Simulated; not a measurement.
# Ni12P4, PBEsol: a self-consistent calculation at fixed positions

Program: an electronic-structure code (development build), plane waves with its own PAW datasets. The cell is a known structure type with other elements put in, at an estimated volume. It was generated, and needn't be a real material.

## Input

Lengths are in Å, energies in eV and positions fractional. Keys for the starting density, mixing and convergence are left out.

```yaml
crystal:
  lattice:
    - [5.509607, 0.0, 0.0]
    - [0.0, 6.869708, 0.0]
    - [0.0, 0.0, 4.766811]
  atoms:
    - { symbol: Ni, position: [0.0264, 0.25, 0.87] }
    - { symbol: Ni, position: [0.4736, 0.75, 0.37] }
    - { symbol: Ni, position: [0.5264, 0.25, 0.63] }
    - { symbol: Ni, position: [0.9736, 0.75, 0.13] }
    - { symbol: P, position: [0.8834, 0.25, 0.455] }
    - { symbol: P, position: [0.6166, 0.75, 0.955] }
    - { symbol: P, position: [0.3834, 0.25, 0.045] }
    - { symbol: P, position: [0.1166, 0.75, 0.545] }
    - { symbol: Ni, position: [0.1763, 0.0636, 0.3373] }
    - { symbol: Ni, position: [0.3237, 0.9364, 0.8373] }
    - { symbol: Ni, position: [0.6763, 0.4364, 0.1627] }
    - { symbol: Ni, position: [0.8237, 0.5636, 0.6627] }
    - { symbol: Ni, position: [0.8237, 0.9364, 0.6627] }
    - { symbol: Ni, position: [0.6763, 0.0636, 0.1627] }
    - { symbol: Ni, position: [0.3237, 0.5636, 0.8373] }
    - { symbol: Ni, position: [0.1763, 0.4364, 0.3373] }
kpoints:
  mp_grid: { grid: [3, 3, 4], shift: [0.0, 0.5, 0.0] }
magnetization:
  spin_polarized: false
scf:
  occupations: { method: cold, width: 0.2625 }
  lower_state_search: "off"
hamiltonian:
  pseudopotentials: { kind: paw }
  xc: pbesol
basis:
  ecutwfc: 420
```

## Result

- Free energy: -72626.6803 eV per cell, -4539.1675 eV per atom (its zero depends on the PAW datasets)
- Energy extrapolated to zero smearing: -72626.6918 eV per cell
- Valence electrons: 236
- k-points at the start of the run: 12
- Spin: not polarised

Electrons near each atom are the smooth valence density's integral over a sphere (radii in Å: Ni 1.38, P 1.39). The spheres may overlap, only waves up to 11 Å⁻¹ are summed, and the values aren't ionic charges.

| Atom | Electrons |
|---|---|
| Ni 1 | 18.02 |
| Ni 2 | 18.02 |
| Ni 3 | 18.02 |
| Ni 4 | 18.02 |
| P 5 | 5.81 |
| P 6 | 5.81 |
| P 7 | 5.81 |
| P 8 | 5.81 |
| Ni 9 | 18.13 |
| Ni 10 | 18.13 |
| Ni 11 | 18.13 |
| Ni 12 | 18.13 |
| Ni 13 | 18.13 |
| Ni 14 | 18.13 |
| Ni 15 | 18.13 |
| Ni 16 | 18.13 |

Long-wave Fourier components of the smooth valence density, as the integral over the cell of the density times exp(-iG·r), in electrons:

| h k l | d, Å | Re | Im |
|---|---|---|---|
| 0 1 1 | 3.916 | 0.93 | 0.00 |
| 0 1 -1 | 3.916 | -0.93 | 0.00 |
| 1 0 1 | 3.605 | 5.42 | 0.00 |
| 1 0 -1 | 3.605 | 5.42 | 0.00 |
| 0 2 0 | 3.435 | 13.8 | 0.00 |
| 1 1 1 | 3.192 | 8.96 | 0.00 |
| 1 1 -1 | 3.192 | 8.96 | 0.00 |
| 1 -1 1 | 3.192 | -8.96 | 0.00 |
| 1 -1 -1 | 3.192 | -8.96 | 0.00 |
| 2 0 0 | 2.755 | -12.6 | 0.00 |
| 2 1 0 | 2.557 | -43.0 | 0.00 |
| 2 -1 0 | 2.557 | 43.0 | 0.00 |
| 1 2 1 | 2.487 | -45.9 | 0.00 |
| 1 2 -1 | 2.487 | -45.9 | 0.00 |

This state isn't known to be the ground state. Spin polarisation was switched off, and a magnetic state may lie much lower.
